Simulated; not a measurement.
# N2Ti2I2, PBE: a self-consistent calculation at fixed positions

Program: an electronic-structure code (development build), plane waves with its own PAW datasets. The cell is a slab in vacuum. It was generated, and needn't be a real material.

## Input

Lengths are in Å, energies in eV and positions fractional. Keys for the starting density, mixing and convergence are left out.

```yaml
crystal:
  lattice:
    - [3.519716, 0.0, 0.0]
    - [-0.018, -3.962503, 0.0]
    - [0.0, 0.0, 23.94728191]
  atoms:
    - { symbol: "N", position: [0.016639, 0.955937, 0.60409468] }
    - { symbol: "N", position: [0.49464, 0.480104, 0.6267883] }
    - { symbol: Ti, position: [0.548946, 0.985574, 0.64505366] }
    - { symbol: Ti, position: [0.96785, 0.490115, 0.58457126] }
    - { symbol: I, position: [0.010988, 0.002447, 0.35494634] }
    - { symbol: I, position: [0.513065, 0.475765, 0.49891354] }
kpoints:
  mp_grid: { grid: [5, 5, 1], shift: [0.5, 0.5, 0.0] }
magnetization:
  spin_polarized: false
scf:
  occupations: { method: gaussian, width: 0.0177 }
  lower_state_search: "off"
hamiltonian:
  pseudopotentials: { kind: paw }
  xc: pbe
efield:
  axis: 3
  dipole_correction: true
basis:
  ecutwfc: 420
```

## Result

- Free energy: -20797.1548 eV per cell, -3466.1925 eV per atom (its zero depends on the PAW datasets)
- Energy extrapolated to zero smearing: -20797.1530 eV per cell
- Valence electrons: 68
- k-points at the start of the run: 13
- Spin: not polarised

Electrons near each atom are the smooth valence density's integral over a sphere (radii in Å: N 1.02, Ti 1.40, I 1.40). The spheres may overlap, only waves up to 11 Å⁻¹ are summed, and the values aren't ionic charges.

| Atom | Electrons |
|---|---|
| N 1 | 4.99 |
| N 2 | 4.97 |
| Ti 3 | 11.39 |
| Ti 4 | 11.61 |
| I 5 | 14.88 |
| I 6 | 15.17 |

Long-wave Fourier components of the smooth valence density, as the integral over the cell of the density times exp(-iG·r), in electrons:

| h k l | d, Å | Re | Im |
|---|---|---|---|
| 0 0 1 | 23.947 | -52.1 | 8.52 |
| 0 0 2 | 11.974 | 16.2 | -14.7 |
| 0 0 3 | 7.982 | 14.3 | 16.5 |
| 0 0 4 | 5.987 | -21.1 | -12.6 |
| 0 0 5 | 4.790 | 5.81 | 4.04 |
| 0 0 6 | 3.991 | 15.4 | 5.39 |
| 0 1 0 | 3.962 | -0.20 | -1.20 |
| 0 1 1 | 3.909 | 5.72 | -6.30 |
| 0 1 -1 | 3.909 | 7.35 | 9.13 |
| 0 1 2 | 3.762 | -18.7 | 8.98 |
| 0 1 -2 | 3.762 | -20.7 | -12.8 |
| 0 1 3 | 3.549 | 27.0 | -6.06 |
| 0 1 -3 | 3.549 | 28.1 | 10.6 |
| 1 0 0 | 3.520 | 0.31 | 3.72 |

This state isn't known to be the ground state.
